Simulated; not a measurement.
# Ba2Cl4, r2SCANh: a self-consistent calculation at fixed positions

Program: an electronic-structure code (development build), plane waves with its own PAW datasets. The cell is strained, with displaced atoms. It was generated, and needn't be a real material.

## Input

Lengths are in Å, energies in eV and positions fractional. Keys for the starting density, mixing and convergence are left out.

```yaml
crystal:
  lattice:
    - [-3.769393, -0.040277, 3.794781]
    - [3.757873, -0.036746, 3.783261]
    - [0.003531, 7.451013, -0.077023]
  atoms:
    - { symbol: Ba, position: [0.001605, 0.017528, 0.002738] }
    - { symbol: Ba, position: [0.496233, 0.505457, 0.500071] }
    - { symbol: Cl, position: [0.992093, 0.490803, 0.254818] }
    - { symbol: Cl, position: [0.495799, 0.006495, 0.749054] }
    - { symbol: Cl, position: [0.995453, 0.505109, 0.744107] }
    - { symbol: Cl, position: [0.498851, 0.995222, 0.253973] }
kpoints:
  mp_grid: { grid: [2, 2, 2], shift: [0, 0, 0] }
magnetization:
  spin_polarized: false
scf:
  occupations: { method: fermi_dirac }
hamiltonian:
  pseudopotentials: { kind: paw }
  xc: r2scanh
basis:
  ecutwfc: 500
```

## Result

The hybrid ran on the mesh above. Its free energy and density were then corrected to a 4×4×3 mesh, by adding the change that an r2SCAN run showed between the two meshes.

- Free energy: -16280.5476 eV per cell, -2713.4246 eV per atom (its zero depends on the PAW datasets)
- Valence electrons: 48
- k-points at the start of the run: 8
- Spin: not polarised

Electrons near each atom are the smooth valence density's integral over a sphere (radii in Å: Ba 1.40, Cl 1.28). The spheres may overlap, only waves up to 11 Å⁻¹ are summed, and the values aren't ionic charges.

| Atom | Electrons |
|---|---|
| Ba 1 | 7.27 |
| Ba 2 | 7.27 |
| Cl 3 | 6.24 |
| Cl 4 | 6.24 |
| Cl 5 | 6.24 |
| Cl 6 | 6.24 |

Long-wave Fourier components of the smooth valence density, as the integral over the cell of the density times exp(-iG·r), in electrons:

| h k l | d, Å | Re | Im |
|---|---|---|---|
| 0 0 1 | 7.450 | -0.64 | -0.12 |
| 1 0 0 | 5.348 | -0.01 | 0.04 |
| 0 1 0 | 5.332 | -0.03 | -0.72 |
| 1 0 -1 | 4.376 | 10.8 | 0.16 |
| 0 1 -1 | 4.364 | 11.5 | -0.70 |
| 1 0 1 | 4.314 | 11.1 | -0.03 |
| 0 1 1 | 4.308 | 11.1 | -0.89 |
| 1 1 0 | 3.788 | -9.08 | -1.24 |
| 1 -1 0 | 3.764 | -9.04 | 0.31 |
| 0 0 2 | 3.725 | -8.94 | -0.06 |
| 1 1 -1 | 3.405 | 1.07 | -0.35 |
| 1 -1 -1 | 3.361 | -0.29 | 0.23 |
| 1 -1 1 | 3.358 | 1.05 | 0.13 |
| 1 1 1 | 3.349 | -0.33 | -0.53 |

This state isn't known to be the ground state.
